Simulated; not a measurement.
# F6NaTl2Ru, PBE: a self-consistent calculation at fixed positions

Program: an electronic-structure code (development build), plane waves with its own PAW datasets. The cell is a known structure type with other elements put in, then strained and with its atoms displaced. It was generated, and needn't be a real material.

## Input

Lengths are in Å, energies in eV and positions fractional. Keys for the starting density, mixing and convergence are left out.

```yaml
crystal:
  lattice:
    - [0.077161, 4.212061, 4.499612]
    - [4.576522, 0.025632, 4.551141]
    - [4.431825, 4.118893, 0.170329]
  atoms:
    - { symbol: F, position: [0.754925, 0.232443, 0.237106] }
    - { symbol: F, position: [0.229934, 0.782745, 0.229549] }
    - { symbol: F, position: [0.235693, 0.757161, 0.77147] }
    - { symbol: F, position: [0.746781, 0.238547, 0.775937] }
    - { symbol: F, position: [0.241538, 0.222294, 0.771581] }
    - { symbol: F, position: [0.774236, 0.762952, 0.218777] }
    - { symbol: Na, position: [0.48194, 0.492395, 0.502377] }
    - { symbol: Tl, position: [0.257705, 0.256445, 0.247164] }
    - { symbol: Tl, position: [0.753012, 0.747873, 0.739072] }
    - { symbol: Ru, position: [0.008444, 0.988373, 0.000625] }
kpoints:
  mp_grid: { grid: [4, 4, 4], shift: [0.0, 0.0, 0.0] }
magnetization:
  spin_polarized: false
scf:
  occupations: { method: fermi_dirac }
  lower_state_search: "off"
hamiltonian:
  pseudopotentials: { kind: paw }
  xc: pbe
basis:
  ecutwfc: 420
```

## Result

- Free energy: -35106.0456 eV per cell, -3510.6046 eV per atom (its zero depends on the PAW datasets)
- Energy extrapolated to zero smearing: -35105.9200 eV per cell
- Valence electrons: 93
- k-points at the start of the run: 36
- Spin: not polarised

Electrons near each atom are the smooth valence density's integral over a sphere (radii in Å: F 0.96, Na 1.40, Tl 1.40, Ru 1.40). The spheres may overlap, only waves up to 11 Å⁻¹ are summed, and the values aren't ionic charges.

| Atom | Electrons |
|---|---|
| F 1 | 6.66 |
| F 2 | 6.75 |
| F 3 | 6.67 |
| F 4 | 6.69 |
| F 5 | 6.67 |
| F 6 | 6.67 |
| Na 7 | 8.40 |
| Tl 8 | 11.09 |
| Tl 9 | 11.09 |
| Ru 10 | 15.29 |

Long-wave Fourier components of the smooth valence density, as its integral over the cell times exp(-iG·r), in electrons:

| h k l | d, Å | Re | Im |
|---|---|---|---|
| 1 1 1 | 5.117 | 9.85 | -0.83 |
| 0 1 0 | 5.075 | 9.04 | 0.50 |
| 1 0 0 | 5.011 | 7.64 | -1.49 |
| 0 0 1 | 4.864 | 9.88 | 0.07 |
| 0 1 1 | 4.461 | 13.8 | 0.38 |
| 1 1 0 | 4.435 | 13.9 | 3.24 |
| 1 0 1 | 4.151 | 13.9 | -1.01 |
| 1 2 1 | 3.227 | 20.6 | -0.49 |
| 2 1 1 | 3.074 | 19.4 | 1.12 |
| 1 0 -1 | 3.069 | 19.8 | 0.55 |
| 1 -1 0 | 3.065 | 19.7 | -3.63 |
| 1 1 2 | 3.014 | 19.4 | 2.38 |
| 0 1 -1 | 2.989 | 19.8 | 1.39 |
| 2 2 1 | 2.713 | -0.56 | -1.48 |

This state isn't known to be the ground state.
